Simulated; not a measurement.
# SiS, r2SCAN: a self-consistent calculation at fixed positions

Program: an electronic-structure code (development build), plane waves with its own PAW datasets. The system is an isolated atom, molecule or cluster in a periodic box.

## Input

Lengths are in Å, energies in eV and positions fractional. Keys for the starting density, mixing and convergence are left out.

```yaml
crystal:
  lattice:
    - [9.265252, 0.0, 0.0]
    - [0.0, 10.788281, 0.0]
    - [0.0, 0.0, 11.713979]
  atoms:
    - { symbol: Si, position: [0.751771, 0.266435, 0.71963] }
    - { symbol: S, position: [0.734483, 0.133023, 0.561888] }
kpoints:
  mp_grid: { grid: [1, 1, 1], shift: [0.0, 0.0, 0.0] }
magnetization:
  spin_polarized: false
scf:
  occupations: { method: fermi_dirac }
  lower_state_search: "off"
hamiltonian:
  pseudopotentials: { kind: paw }
  xc: r2scan
basis:
  ecutwfc: 500
```

## Result

- Free energy: -1542.0837 eV per cell, -771.0418 eV per atom (its zero depends on the PAW datasets)
- Energy extrapolated to zero smearing: -1542.0837 eV per cell
- Valence electrons: 10
- k-points at the start of the run: 1
- Spin: not polarised

Electrons near each atom are the smooth valence density's integral over a sphere (radii in Å: Si 1.40, S 1.32). The spheres may overlap, only waves up to 11 Å⁻¹ are summed, and the values aren't ionic charges.

| Atom | Electrons |
|---|---|
| Si 1 | 2.64 |
| S 2 | 5.01 |

Long-wave Fourier components of the smooth valence density, as its integral over the cell times exp(-iG·r), in electrons:

| h k l | d, Å | Re | Im |
|---|---|---|---|
| 0 0 1 | 11.714 | -6.13 | 5.59 |
| 0 1 0 | 10.788 | 3.58 | -7.68 |
| 1 0 0 | 9.265 | -0.52 | 8.90 |
| 0 1 1 | 7.936 | 1.17 | 5.54 |
| 0 1 -1 | 7.936 | -7.90 | 3.26 |
| 1 0 1 | 7.267 | -4.47 | -5.67 |
| 1 0 -1 | 7.267 | 5.42 | -5.32 |
| 1 1 0 | 7.029 | 6.48 | 3.58 |
| 1 -1 0 | 7.029 | -7.18 | 2.87 |
| 1 1 1 | 6.027 | -4.79 | 0.51 |
| 1 1 -1 | 6.027 | -2.51 | -7.24 |
| 1 -1 1 | 6.027 | 3.32 | -6.84 |
| 1 -1 -1 | 6.027 | 5.15 | 1.44 |
| 0 0 2 | 5.857 | 1.11 | -4.50 |

This state isn't known to be the ground state.
